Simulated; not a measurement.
# Cu2Cr3S4O2H, a composed functional: a self-consistent calculation at fixed positions

Program: an electronic-structure code (development build), plane waves with its own PAW datasets. The cell is a stack of two films. It was generated, and needn't be a real material.

## Input

Lengths are in Å, energies in eV and positions fractional. Keys for the starting density, mixing and convergence are left out.

```yaml
crystal:
  lattice:
    - [3.192723, -0.044823, -0.11621]
    - [-0.942052, 5.790253, 0.143659]
    - [-0.339101, 0.177564, 9.395313]
  atoms:
    - { symbol: Cu, position: [0.882257, 0.809687, 0.097701], spin: 1.0 }
    - { symbol: Cu, position: [0.342616, 0.729509, 0.45785], spin: 1.0 }
    - { symbol: Cr, position: [0.665948, 0.377338, 0.046087], spin: 3.0 }
    - { symbol: Cr, position: [0.130882, 0.296227, 0.407327], spin: 3.0 }
    - { symbol: S, position: [0.049629, 0.146687, 0.141647] }
    - { symbol: S, position: [0.528149, 0.076251, 0.502782] }
    - { symbol: S, position: [0.767257, 0.542028, 0.310258] }
    - { symbol: S, position: [0.221209, 0.471968, 0.672266] }
    - { symbol: Cr, position: [0.660956, 0.951375, 0.842858], spin: 3.0 }
    - { symbol: O, position: [0.636168, 0.653984, 0.924566] }
    - { symbol: O, position: [0.651781, 0.309905, 0.785931] }
    - { symbol: H, position: [0.645183, 0.43099, 0.837028] }
kpoints:
  mp_grid: { grid: [6, 3, 2], shift: [0.0, 0.5, 0.5] }
magnetization:
  spin_polarized: true
scf:
  occupations: { method: fermi_dirac }
hamiltonian:
  pseudopotentials: { kind: paw }
  xc: { exchange: { rpw86: 0.78, pbe: 0.22 }, correlation: lda }
basis:
  ecutwfc: 420
```

## Result

- Free energy: -28513.1033 eV per cell, -2376.0919 eV per atom (its zero depends on the PAW datasets)
- Energy extrapolated to zero smearing: -28513.0129 eV per cell
- Valence electrons: 117
- k-points at the start of the run: 18
- Spin: collinear
- Total spin moment of the cell: about 1.4 μB

Electrons near each atom are the smooth valence density's integral over a sphere (radii in Å: Cu 1.40, Cr 1.40, S 1.32, O 0.95, H 0.66). The spheres may overlap, only waves up to 11 Å⁻¹ are summed, and the values aren't ionic charges. The spin moments are the program's own, from other spheres that don't overlap.

| Atom | Electrons | Spin moment, μB |
|---|---|---|
| Cu 1 | 19.04 | -0.01 |
| Cu 2 | 18.86 | -0.02 |
| Cr 3 | 13.69 | 2.35 |
| Cr 4 | 13.87 | 2.00 |
| S 5 | 5.85 | -0.06 |
| S 6 | 5.76 | -0.01 |
| S 7 | 5.68 | -0.01 |
| S 8 | 5.21 | -0.06 |
| Cr 9 | 13.26 | -2.80 |
| O 10 | 5.78 | 0.04 |
| O 11 | 5.92 | -0.01 |
| H 12 | 1.38 | 0.00 |

Long-wave Fourier components of the smooth valence density, as its integral over the cell times exp(-iG·r), in electrons:

| h k l | d, Å | Re | Im |
|---|---|---|---|
| 0 0 1 | 9.372 | 6.48 | -10.8 |
| 0 1 0 | 5.774 | -4.55 | 10.4 |
| 0 1 1 | 4.998 | 10.0 | 7.45 |
| 0 1 -1 | 4.837 | 1.77 | -2.15 |
| 0 0 2 | 4.686 | 25.9 | 10.0 |
| 0 1 2 | 3.706 | -0.69 | 11.0 |
| 0 1 -2 | 3.575 | -7.12 | 13.4 |
| 1 0 0 | 3.139 | -5.91 | 14.4 |
| 0 0 3 | 3.124 | -18.7 | -39.1 |
| 1 0 -1 | 3.037 | 11.5 | 57.9 |
| 1 -1 0 | 2.982 | 4.26 | 8.15 |
| 1 0 1 | 2.920 | -2.55 | 24.3 |
| 1 -1 -1 | 2.910 | 27.3 | -13.0 |
| 0 2 0 | 2.887 | -23.5 | 19.8 |

This state isn't known to be the ground state.
